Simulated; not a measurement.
# Sn2La2F12, a composed functional: a self-consistent calculation at fixed positions

Program: an electronic-structure code (development build), plane waves with its own PAW datasets. The cell is a known structure type with other elements put in, at an estimated volume. It was generated, and needn't be a real material.

## Input

Lengths are in Å, energies in eV and positions fractional. Keys for the starting density, mixing and convergence are left out.

```yaml
crystal:
  lattice:
    - [6.956511, 0.0, 0.0]
    - [0.0, 5.523944, 0.0]
    - [-3.02052, 0.0, 6.708747]
  atoms:
    - { symbol: Sn, position: [0.75, 0.031, 0.25] }
    - { symbol: Sn, position: [0.25, 0.969, 0.75] }
    - { symbol: La, position: [0.75, 0.48265, 0.75] }
    - { symbol: La, position: [0.25, 0.51735, 0.25] }
    - { symbol: F, position: [0.6795, 0.205, 0.9173] }
    - { symbol: F, position: [0.8205, 0.205, 0.5827] }
    - { symbol: F, position: [0.3205, 0.795, 0.0827] }
    - { symbol: F, position: [0.1795, 0.795, 0.4173] }
    - { symbol: F, position: [0.9184, 0.6849, 0.0332] }
    - { symbol: F, position: [0.5816, 0.6849, 0.4668] }
    - { symbol: F, position: [0.0816, 0.3151, 0.9668] }
    - { symbol: F, position: [0.4184, 0.3151, 0.5332] }
    - { symbol: F, position: [0.5101, 0.6842, 0.8082] }
    - { symbol: F, position: [0.9899, 0.6842, 0.6918] }
    - { symbol: F, position: [0.4899, 0.3158, 0.1918] }
    - { symbol: F, position: [0.0101, 0.3158, 0.3082] }
kpoints:
  mp_grid: { grid: [3, 3, 3], shift: [0.0, 0.5, 0.5] }
magnetization:
  spin_polarized: false
scf:
  occupations: { method: fermi_dirac }
  lower_state_search: "off"
hamiltonian:
  pseudopotentials: { kind: paw }
  xc: { exchange: { pbe: 0.21, b88: 0.79 }, correlation: lyp }
basis:
  ecutwfc: 420
```

## Result

- Free energy: -34337.6477 eV per cell, -2146.1030 eV per atom (its zero depends on the PAW datasets)
- Energy extrapolated to zero smearing: -34337.5378 eV per cell
- Valence electrons: 134
- k-points at the start of the run: 10
- Spin: not polarised

Electrons near each atom are the smooth valence density's integral over a sphere (radii in Å: Sn 1.40, La 1.40, F 0.96). The spheres may overlap, only waves up to 11 Å⁻¹ are summed, and the values aren't ionic charges.

| Atom | Electrons |
|---|---|
| Sn 1 | 11.71 |
| Sn 2 | 11.71 |
| La 3 | 8.60 |
| La 4 | 8.60 |
| F 5 | 6.69 |
| F 6 | 6.69 |
| F 7 | 6.69 |
| F 8 | 6.69 |
| F 9 | 6.70 |
| F 10 | 6.70 |
| F 11 | 6.70 |
| F 12 | 6.70 |
| F 13 | 6.69 |
| F 14 | 6.69 |
| F 15 | 6.69 |
| F 16 | 6.69 |

Long-wave Fourier components of the smooth valence density, as its integral over the cell times exp(-iG·r), in electrons:

| h k l | d, Å | Re | Im |
|---|---|---|---|
| 1 0 -1 | 6.000 | 7.38 | 0.00 |
| 0 1 0 | 5.524 | -7.17 | 0.00 |
| 0 1 1 | 4.264 | -7.20 | 0.00 |
| 0 1 -1 | 4.264 | 7.20 | 0.00 |
| 1 1 0 | 4.166 | 14.0 | 0.00 |
| 1 -1 0 | 4.166 | -14.0 | 0.00 |
| 1 1 -1 | 4.064 | -35.0 | 0.00 |
| 1 -1 -1 | 4.064 | -35.0 | 0.00 |
| 1 0 1 | 3.882 | 0.70 | 0.00 |
| 0 0 2 | 3.354 | -11.3 | 0.00 |
| 1 1 1 | 3.176 | 15.4 | 0.00 |
| 1 -1 1 | 3.176 | 15.4 | 0.00 |
| 2 0 0 | 3.172 | -5.77 | 0.00 |
| 1 1 -2 | 3.044 | -15.3 | 0.00 |

This state isn't known to be the ground state.
